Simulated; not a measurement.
# SnF2N2H4, PBE: a self-consistent calculation at fixed positions

Program: an electronic-structure code (development build), plane waves with its own PAW datasets. The cell is strained, with displaced atoms. It was generated, and needn't be a real material.

## Input

Lengths are in Å, energies in eV and positions fractional. Keys for the starting density, mixing and convergence are left out.

```yaml
crystal:
  lattice:
    - [-0.003167, 3.342857, 0.038955]
    - [5.43849, -1.676641, 0.165837]
    - [1.220041, -0.059517, -4.938873]
  atoms:
    - { symbol: Sn, position: [0.030874, 0.015236, 0.984139] }
    - { symbol: F, position: [0.871281, 0.77569, 0.730122] }
    - { symbol: F, position: [0.103513, 0.233331, 0.236111] }
    - { symbol: "N", position: [0.595149, 0.198719, 0.790533] }
    - { symbol: "N", position: [0.354223, 0.7813, 0.219471] }
    - { symbol: H, position: [0.622859, 0.228634, 0.578706] }
    - { symbol: H, position: [0.404302, 0.790777, 0.4223] }
    - { symbol: H, position: [0.688349, 0.407955, 0.760343] }
    - { symbol: H, position: [0.276364, 0.580645, 0.227481] }
kpoints:
  mp_grid: { grid: [6, 4, 4], shift: [0.0, 0.0, 0.0] }
magnetization:
  spin_polarized: false
scf:
  occupations: { method: fermi_dirac }
  lower_state_search: "off"
hamiltonian:
  pseudopotentials: { kind: paw }
  xc: pbe
basis:
  ecutwfc: 420
```

## Result

- Free energy: -8474.6485 eV per cell, -941.6276 eV per atom (its zero depends on the PAW datasets)
- Energy extrapolated to zero smearing: -8474.6485 eV per cell
- Valence electrons: 42
- k-points at the start of the run: 52
- Spin: not polarised

Electrons near each atom are the smooth valence density's integral over a sphere (radii in Å: Sn 1.40, F 0.96, N 1.02, H 0.66). The spheres may overlap, only waves up to 11 Å⁻¹ are summed, and the values aren't ionic charges.

| Atom | Electrons |
|---|---|
| Sn 1 | 12.75 |
| F 2 | 6.71 |
| F 3 | 6.75 |
| N 4 | 5.29 |
| N 5 | 5.20 |
| H 6 | 0.88 |
| H 7 | 0.89 |
| H 8 | 0.78 |
| H 9 | 0.83 |

Long-wave Fourier components of the smooth valence density, as its integral over the cell times exp(-iG·r), in electrons:

| h k l | d, Å | Re | Im |
|---|---|---|---|
| 0 1 0 | 5.323 | 14.2 | -0.92 |
| 0 0 1 | 4.976 | 11.4 | 0.94 |
| 0 1 1 | 4.080 | 6.91 | -0.64 |
| 0 1 -1 | 3.310 | 11.7 | -3.80 |
| 1 0 0 | 3.192 | 10.3 | -1.74 |
| 1 -1 0 | 3.186 | 9.62 | -0.49 |
| 1 -1 -1 | 2.792 | -4.76 | -2.09 |
| 1 0 1 | 2.736 | -5.44 | -2.84 |
| 0 2 0 | 2.661 | -8.65 | -1.38 |
| 1 0 -1 | 2.640 | 18.4 | -1.62 |
| 1 -1 1 | 2.586 | 17.1 | 1.57 |
| 0 2 1 | 2.579 | 6.58 | -0.80 |
| 0 0 2 | 2.488 | -8.49 | -0.43 |
| 0 1 2 | 2.457 | 7.11 | 0.68 |

This state isn't known to be the ground state.
